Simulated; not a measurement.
# Sr2F2Cl2, r2SCAN50: a self-consistent calculation at fixed positions

Program: an electronic-structure code (development build), plane waves with its own PAW datasets. The cell matches entry 9013892 of the Crystallography Open Database, at 0.970 times its volume per atom.

## Input

Lengths are in Å, energies in eV and positions fractional. Keys for the starting density, mixing and convergence are left out.

```yaml
crystal:
  lattice:
    - [4.084654, 0.0, 0.0]
    - [0.0, 4.084654, 0.0]
    - [0.0, 0.0, 6.888343]
  atoms:
    - { symbol: Sr, position: [0.25, 0.25, 0.2015] }
    - { symbol: Sr, position: [0.75, 0.75, 0.7985] }
    - { symbol: F, position: [0.75, 0.25, 0.0] }
    - { symbol: F, position: [0.25, 0.75, 0.0] }
    - { symbol: Cl, position: [0.25, 0.25, 0.6429] }
    - { symbol: Cl, position: [0.75, 0.75, 0.3571] }
kpoints:
  mp_grid: { grid: [3, 3, 2], shift: [0, 0, 0] }
magnetization:
  spin_polarized: false
scf:
  occupations: { method: fermi_dirac }
hamiltonian:
  pseudopotentials: { kind: paw }
  xc: r2scan50
basis:
  ecutwfc: 500
```

## Result

The hybrid ran on the mesh above. Its free energy and density were then corrected to a 5×5×3 mesh, by adding the change that an r2SCAN run showed between the two meshes.

- Free energy: -10909.6597 eV per cell, -1818.2766 eV per atom (its zero depends on the PAW datasets)
- Valence electrons: 48
- k-points at the start of the run: 6
- Spin: not polarised

Electrons near each atom are the smooth valence density's integral over a sphere (radii in Å: Sr 1.40, F 0.96, Cl 1.28). The spheres may overlap, only waves up to 11 Å⁻¹ are summed, and the values aren't ionic charges.

| Atom | Electrons |
|---|---|
| Sr 1 | 7.99 |
| Sr 2 | 7.99 |
| F 3 | 6.81 |
| F 4 | 6.81 |
| Cl 5 | 6.30 |
| Cl 6 | 6.30 |

Long-wave Fourier components of the smooth valence density, as its integral over the cell times exp(-iG·r), in electrons:

| h k l | d, Å | Re | Im |
|---|---|---|---|
| 0 0 1 | 6.888 | 10.7 | 0.00 |
| 0 1 1 | 3.513 | -3.64 | 0.00 |
| 0 1 -1 | 3.513 | 3.64 | 0.00 |
| 1 0 1 | 3.513 | -3.64 | 0.00 |
| 1 0 -1 | 3.513 | 3.64 | 0.00 |
| 0 0 2 | 3.444 | 1.25 | 0.00 |
| 1 1 0 | 2.888 | -4.66 | 0.00 |
| 1 -1 0 | 2.888 | 4.66 | 0.00 |
| 1 1 1 | 2.664 | 11.7 | 0.00 |
| 1 1 -1 | 2.664 | 11.7 | 0.00 |
| 1 -1 1 | 2.664 | -11.7 | 0.00 |
| 1 -1 -1 | 2.664 | -11.7 | 0.00 |
| 0 1 2 | 2.633 | -10.1 | 0.00 |
| 0 1 -2 | 2.633 | 10.1 | 0.00 |

This state isn't known to be the ground state.
